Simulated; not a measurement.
# Au2Br6Cs2, a composed functional: a self-consistent calculation at fixed positions

Program: an electronic-structure code (development build), plane waves with its own PAW datasets. The cell matches entry 2206091 of the Crystallography Open Database, at 0.987 times its volume per atom.

## Input

Lengths are in Å, energies in eV and positions fractional. Keys for the starting density, mixing and convergence are left out.

```yaml
crystal:
  lattice:
    - [0.0, 7.724123, 0.0]
    - [7.724123, 0.0, 0.0]
    - [3.862062, 3.862062, -5.62839]
  atoms:
    - { symbol: Au, position: [0.0, 0.0, 0.0] }
    - { symbol: Au, position: [0.5, 0.5, 0.0] }
    - { symbol: Br, position: [0.222, 0.222, 0.0] }
    - { symbol: Br, position: [0.222, 0.778, 0.0] }
    - { symbol: Br, position: [0.778, 0.778, 0.0] }
    - { symbol: Br, position: [0.778, 0.222, 0.0] }
    - { symbol: Br, position: [0.7122, 0.7122, 0.5756] }
    - { symbol: Br, position: [0.2878, 0.2878, 0.4244] }
    - { symbol: Cs, position: [0.75, 0.25, 0.5] }
    - { symbol: Cs, position: [0.25, 0.75, 0.5] }
kpoints:
  mp_grid: { grid: [3, 3, 3], shift: [0.0, 0.0, 0.5] }
magnetization:
  spin_polarized: false
scf:
  occupations: { method: fermi_dirac, width: 0.0739 }
  lower_state_search: "off"
hamiltonian:
  pseudopotentials: { kind: paw }
  xc:
    exchange: { pbe: { weight: 1.0, kappa: 1.236, mu: 0.1742 } }
    correlation: lda
basis:
  ecutwfc: 420
```

## Result

- Free energy: -54555.4730 eV per cell, -5455.5473 eV per atom (its zero depends on the PAW datasets)
- Energy extrapolated to zero smearing: -54555.4729 eV per cell
- Valence electrons: 98
- k-points at the start of the run: 6
- Spin: not polarised

Electrons near each atom are the smooth valence density's integral over a sphere (radii in Å: Au 1.40, Br 1.40, Cs 1.40). The spheres may overlap, only waves up to 11 Å⁻¹ are summed, and the values aren't ionic charges.

| Atom | Electrons |
|---|---|
| Au 1 | 18.02 |
| Au 2 | 17.90 |
| Br 3 | 6.16 |
| Br 4 | 6.16 |
| Br 5 | 6.16 |
| Br 6 | 6.16 |
| Br 7 | 6.20 |
| Br 8 | 6.20 |
| Cs 9 | 6.70 |
| Cs 10 | 6.70 |

Long-wave Fourier components of the smooth valence density, as its integral over the cell times exp(-iG·r), in electrons:

| h k l | d, Å | Re | Im |
|---|---|---|---|
| 0 1 0 | 6.369 | 1.24 | 0.00 |
| 1 0 0 | 6.369 | 1.24 | 0.00 |
| 0 1 1 | 6.369 | 1.24 | 0.00 |
| 1 0 1 | 6.369 | 1.24 | 0.00 |
| 0 0 1 | 5.628 | 32.1 | 0.00 |
| 1 1 1 | 5.462 | 31.5 | 0.00 |
| 1 -1 0 | 5.462 | 31.5 | 0.00 |
| 1 1 0 | 3.920 | 30.1 | 0.00 |
| 1 -1 1 | 3.920 | 30.1 | 0.00 |
| 1 -1 -1 | 3.920 | 30.1 | 0.00 |
| 1 1 2 | 3.920 | 30.1 | 0.00 |
| 0 2 1 | 3.862 | 29.5 | 0.00 |
| 2 0 1 | 3.862 | 29.5 | 0.00 |
| 0 1 -1 | 3.375 | 6.95 | 0.00 |

This state isn't known to be the ground state.
